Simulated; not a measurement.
# O7Zn2V2, a composed functional: a self-consistent calculation at fixed positions

Program: an electronic-structure code (development build), plane waves with its own PAW datasets. The cell is strained, with displaced atoms. It was generated, and needn't be a real material.

## Input

Lengths are in Å, energies in eV and positions fractional. Keys for the starting density, mixing and convergence are left out.

```yaml
crystal:
  lattice:
    - [3.53732018, 4.29309401, -0.01416526]
    - [3.53780592, -4.29349301, 0.01748631]
    - [1.60805604, 0.01783203, -4.88439596]
  atoms:
    - { symbol: O, position: [0.39866239, 0.40485802, 0.80214895] }
    - { symbol: O, position: [0.58792189, 0.59175496, 0.19942419] }
    - { symbol: O, position: [0.3657838, 0.05686222, 0.29532356] }
    - { symbol: O, position: [0.94227815, 0.64336449, 0.71270824] }
    - { symbol: O, position: [0.62473516, 0.93968085, 0.71232944] }
    - { symbol: O, position: [0.06747766, 0.37447089, 0.29008076] }
    - { symbol: Zn, position: [0.3151765, 0.68274147, 0.50438798] }
    - { symbol: Zn, position: [0.68937661, 0.30672368, 0.50223733] }
    - { symbol: V, position: [0.22084867, 0.2036608, 0.09020038], spin: 2.0 }
    - { symbol: V, position: [0.77938373, 0.78346874, 0.89779615], spin: 2.0 }
    - { symbol: O, position: [0.00423247, 0.00814312, 0.00288745] }
kpoints:
  mp_grid: { grid: [4, 4, 4], shift: [0.0, 0.0, 0.0] }
magnetization:
  spin_polarized: true
scf:
  occupations: { method: fermi_dirac }
hamiltonian:
  pseudopotentials: { kind: paw }
  xc: { exchange: r2scan, correlation: pbe }
basis:
  ecutwfc: 500
```

## Result

- Free energy: -16468.8629 eV per cell, -1497.1694 eV per atom (its zero depends on the PAW datasets)
- Energy extrapolated to zero smearing: -16468.8629 eV per cell
- Valence electrons: 92
- k-points at the start of the run: 36
- Spin: collinear, with every site's spin moment under 0.01 μB

Electrons near each atom are the smooth valence density's integral over a sphere (radii in Å: O 0.95, Zn 1.40, V 1.40). The spheres may overlap, only waves up to 11 Å⁻¹ are summed, and the values aren't ionic charges.

| Atom | Electrons |
|---|---|
| O 1 | 5.81 |
| O 2 | 5.75 |
| O 3 | 5.80 |
| O 4 | 5.85 |
| O 5 | 5.81 |
| O 6 | 5.72 |
| Zn 7 | 11.04 |
| Zn 8 | 11.00 |
| V 9 | 15.28 |
| V 10 | 15.09 |
| O 11 | 5.87 |

Long-wave Fourier components of the smooth valence density, as the integral over the cell of the density times exp(-iG·r), in electrons:

| h k l | d, Å | Re | Im |
|---|---|---|---|
| 0 1 0 | 5.299 | -3.22 | 0.06 |
| 1 0 0 | 5.286 | -4.99 | -1.01 |
| 0 0 1 | 4.885 | 0.50 | 0.94 |
| 1 -1 0 | 4.293 | 14.5 | 0.19 |
| 1 0 1 | 4.141 | -4.18 | -0.50 |
| 0 1 1 | 4.122 | -3.74 | -0.28 |
| 1 1 0 | 3.361 | -7.17 | -0.12 |
| 1 1 1 | 3.290 | -40.6 | -1.92 |
| 1 -1 1 | 3.237 | 34.9 | -0.55 |
| 0 1 -1 | 3.224 | 26.0 | -0.23 |
| 1 -1 -1 | 3.213 | 35.9 | -1.08 |
| 1 0 -1 | 3.210 | 25.4 | -0.37 |
| 0 2 0 | 2.649 | -11.7 | -1.88 |
| 2 0 0 | 2.643 | -12.3 | -0.02 |

This state isn't known to be the ground state.
